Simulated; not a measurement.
# Mg6Se6, a composed functional: a self-consistent calculation at fixed positions

Program: an electronic-structure code (development build), plane waves with its own PAW datasets. The cell is a slab in vacuum. It was generated, and needn't be a real material.

## Input

Lengths are in Å, energies in eV and positions fractional. Keys for the starting density, mixing and convergence are left out.

```yaml
crystal:
  lattice:
    - [3.916335, 0.0, 0.0]
    - [-0.094018, 5.519283, 0.0]
    - [0.0, 0.0, 20.536227]
  atoms:
    - { symbol: Mg, position: [0.334421, 0.806963, 0.058198] }
    - { symbol: Mg, position: [0.750666, 0.261455, 0.148574] }
    - { symbol: Mg, position: [0.229947, 0.751156, 0.239343] }
    - { symbol: Mg, position: [0.749172, 0.328391, 0.318303] }
    - { symbol: Mg, position: [0.241278, 0.785054, 0.427346] }
    - { symbol: Mg, position: [0.833501, 0.294847, 0.531177] }
    - { symbol: Se, position: [0.225833, 0.293532, 0.045209] }
    - { symbol: Se, position: [0.751178, 0.732499, 0.137546] }
    - { symbol: Se, position: [0.329794, 0.253882, 0.238307] }
    - { symbol: Se, position: [0.719807, 0.72913, 0.330077] }
    - { symbol: Se, position: [0.258442, 0.286961, 0.425849] }
    - { symbol: Se, position: [0.742907, 0.74308, 0.517244] }
kpoints:
  mp_grid: { grid: [5, 3, 1], shift: [0.5, 0.5, 0.0] }
magnetization:
  spin_polarized: false
scf:
  occupations: { method: fermi_dirac }
  lower_state_search: "off"
hamiltonian:
  pseudopotentials: { kind: paw }
  xc:
    exchange: { pbe: { weight: 1.0, kappa: 0.978, mu: 0.2589 } }
    correlation: pbesol
basis:
  ecutwfc: 420
```

## Result

- Free energy: -44592.9684 eV per cell, -3716.0807 eV per atom (its zero depends on the PAW datasets)
- Energy extrapolated to zero smearing: -44592.9641 eV per cell
- Valence electrons: 156
- k-points at the start of the run: 8
- Spin: not polarised

Electrons near each atom are the smooth valence density's integral over a sphere (radii in Å: Mg 1.40, Se 1.40). The spheres may overlap, only waves up to 11 Å⁻¹ are summed, and the values aren't ionic charges.

| Atom | Electrons |
|---|---|
| Mg 1 | 8.87 |
| Mg 2 | 8.91 |
| Mg 3 | 8.81 |
| Mg 4 | 9.21 |
| Mg 5 | 8.86 |
| Mg 6 | 8.73 |
| Se 7 | 14.98 |
| Se 8 | 15.23 |
| Se 9 | 15.29 |
| Se 10 | 15.29 |
| Se 11 | 15.09 |
| Se 12 | 15.06 |

Long-wave Fourier components of the smooth valence density, as its integral over the cell times exp(-iG·r), in electrons:

| h k l | d, Å | Re | Im |
|---|---|---|---|
| 0 0 1 | 20.536 | -17.8 | -84.3 |
| 0 0 2 | 10.268 | 14.7 | -9.24 |
| 0 0 3 | 6.845 | -14.8 | -17.1 |
| 0 1 0 | 5.519 | -13.7 | 1.31 |
| 0 1 1 | 5.330 | 4.63 | 0.14 |
| 0 1 -1 | 5.330 | 4.27 | -14.7 |
| 0 0 4 | 5.134 | 13.3 | -17.0 |
| 0 1 2 | 4.862 | 0.92 | -1.86 |
| 0 1 -2 | 4.862 | -1.40 | 3.15 |
| 0 1 3 | 4.297 | 0.25 | -7.01 |
| 0 1 -3 | 4.297 | -4.37 | -6.10 |
| 0 0 5 | 4.107 | -14.1 | -7.56 |
| 1 0 0 | 3.916 | -6.43 | 1.63 |
| 1 0 1 | 3.846 | -6.55 | -7.90 |

This state isn't known to be the ground state.
